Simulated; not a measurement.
# Cl2Cu5S4P, a composed functional: a self-consistent calculation at fixed positions

Program: an electronic-structure code (development build), plane waves with its own PAW datasets. The cell is a known structure type with other elements put in, at an estimated volume. It was generated, and needn't be a real material.

## Input

Lengths are in Å, energies in eV and positions fractional. Keys for the starting density, mixing and convergence are left out.

```yaml
crystal:
  lattice:
    - [-7.082967, 0.0, 0.0]
    - [0.0, 0.0, 5.982617]
    - [0.0, 5.326326, 2.991308]
  atoms:
    - { symbol: Cl, position: [0.5, 0.29, 0.6536] }
    - { symbol: Cl, position: [0.5, 0.9436, 0.3464] }
    - { symbol: Cu, position: [0.7792, 0.68167, 0.38202] }
    - { symbol: Cu, position: [0.2208, 0.06369, 0.61798] }
    - { symbol: Cu, position: [0.2208, 0.68167, 0.38202] }
    - { symbol: Cu, position: [0.7792, 0.06369, 0.61798] }
    - { symbol: S, position: [0.0, 0.11184, 0.29612] }
    - { symbol: S, position: [0.0, 0.40796, 0.70388] }
    - { symbol: Cu, position: [0.5, 0.40207, 0.0] }
    - { symbol: S, position: [0.7723, 0.6499, 0.0] }
    - { symbol: S, position: [0.2277, 0.6499, 0.0] }
    - { symbol: P, position: [0.0, 0.4602, 0.0] }
kpoints:
  mp_grid: { grid: [3, 4, 4], shift: [0.0, 0.0, 0.0] }
magnetization:
  spin_polarized: false
scf:
  occupations: { method: fermi_dirac }
  lower_state_search: "off"
hamiltonian:
  pseudopotentials: { kind: paw }
  xc: { exchange: { b88: 0.45, slater: 0.55 }, correlation: pbesol }
basis:
  ecutwfc: 420
```

## Result

- Free energy: -39255.6762 eV per cell, -3271.3063 eV per atom (its zero depends on the PAW datasets)
- Energy extrapolated to zero smearing: -39255.6756 eV per cell
- Valence electrons: 138
- k-points at the start of the run: 14
- Spin: not polarised

Electrons near each atom are the smooth valence density's integral over a sphere (radii in Å: Cl 1.28, Cu 1.40, S 1.32, P 1.39). The spheres may overlap, only waves up to 11 Å⁻¹ are summed, and the values aren't ionic charges.

| Atom | Electrons |
|---|---|
| Cl 1 | 6.17 |
| Cl 2 | 6.17 |
| Cu 3 | 18.30 |
| Cu 4 | 18.30 |
| Cu 5 | 18.30 |
| Cu 6 | 18.30 |
| S 7 | 5.52 |
| S 8 | 5.52 |
| Cu 9 | 18.30 |
| S 10 | 5.58 |
| S 11 | 5.58 |
| P 12 | 6.06 |

Long-wave Fourier components of the smooth valence density, as the integral over the cell of the density times exp(-iG·r), in electrons:

| h k l | d, Å | Re | Im |
|---|---|---|---|
| 1 0 0 | 7.083 | -1.42 | 0.00 |
| 0 0 1 | 5.326 | -30.0 | 0.00 |
| 0 1 0 | 5.216 | -1.82 | 5.55 |
| 0 1 1 | 5.216 | -1.82 | 5.55 |
| 1 0 1 | 4.257 | -17.9 | 0.00 |
| 1 0 -1 | 4.257 | -17.9 | 0.00 |
| 1 1 0 | 4.200 | 9.39 | 11.2 |
| 1 -1 0 | 4.200 | 9.39 | -11.2 |
| 1 1 1 | 4.200 | 9.39 | 11.2 |
| 1 -1 -1 | 4.200 | 9.39 | -11.2 |
| 2 0 0 | 3.542 | -31.5 | 0.00 |
| 0 1 2 | 3.054 | -58.2 | -32.7 |
| 0 1 -1 | 3.054 | -58.2 | -32.7 |
| 0 2 1 | 2.991 | -1.28 | 61.5 |

This state isn't known to be the ground state.
